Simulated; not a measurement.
# Ru4Cr2, PBE: a self-consistent calculation at fixed positions

Program: an electronic-structure code (development build), plane waves with its own PAW datasets. The cell is disordered. It was generated, and needn't be a real material.

## Input

Lengths are in Å, energies in eV and positions fractional. Keys for the starting density, mixing and convergence are left out.

```yaml
crystal:
  lattice:
    - [4.87565, 0.340572, -0.107435]
    - [-1.721567, 4.024224, 0.463032]
    - [-0.16169, -0.249918, 4.349838]
  atoms:
    - { symbol: Ru, position: [0.307744, 0.214377, 0.739395] }
    - { symbol: Ru, position: [0.117233, 0.632441, 0.926006] }
    - { symbol: Ru, position: [0.755366, 0.05034, 0.822029] }
    - { symbol: Ru, position: [0.949958, 0.865831, 0.361633] }
    - { symbol: Cr, position: [0.402976, 0.728, 0.429034] }
    - { symbol: Cr, position: [0.688375, 0.28519, 0.30109] }
kpoints:
  mp_grid: { grid: [4, 4, 4], shift: [0.0, 0.5, 0.0] }
magnetization:
  spin_polarized: false
scf:
  occupations: { method: fermi_dirac }
  lower_state_search: "off"
hamiltonian:
  pseudopotentials: { kind: paw }
  xc: pbe
basis:
  ecutwfc: 420
```

## Result

- Free energy: -30266.5433 eV per cell, -5044.4239 eV per atom (its zero depends on the PAW datasets)
- Energy extrapolated to zero smearing: -30266.4054 eV per cell
- Valence electrons: 92
- k-points at the start of the run: 32
- Spin: not polarised

Electrons near each atom are the smooth valence density's integral over a sphere (radii in Å: Ru 1.40, Cr 1.40). The spheres may overlap, only waves up to 11 Å⁻¹ are summed, and the values aren't ionic charges.

| Atom | Electrons |
|---|---|
| Ru 1 | 15.41 |
| Ru 2 | 15.36 |
| Ru 3 | 15.45 |
| Ru 4 | 15.48 |
| Cr 5 | 13.81 |
| Cr 6 | 13.68 |

Long-wave Fourier components of the smooth valence density, as its integral over the cell times exp(-iG·r), in electrons:

| h k l | d, Å | Re | Im |
|---|---|---|---|
| 1 0 0 | 4.613 | 3.55 | 0.33 |
| 0 0 1 | 4.346 | -6.19 | 3.93 |
| 0 1 0 | 4.152 | 10.1 | 2.58 |
| 1 -1 0 | 3.753 | -8.79 | 1.21 |
| 1 0 -1 | 3.234 | -2.70 | -0.51 |
| 1 0 1 | 3.097 | 20.8 | -1.17 |
| 0 1 1 | 3.079 | 5.57 | 0.62 |
| 1 -1 -1 | 2.960 | -1.59 | -3.16 |
| 0 1 -1 | 2.931 | -13.6 | -9.29 |
| 1 -1 1 | 2.735 | -15.5 | 4.58 |
| 1 1 0 | 2.682 | 12.2 | 20.8 |
| 2 -1 0 | 2.371 | 1.48 | -11.2 |
| 2 0 0 | 2.306 | -8.95 | 4.08 |
| 1 1 1 | 2.289 | -13.5 | -6.66 |

This state isn't known to be the ground state.
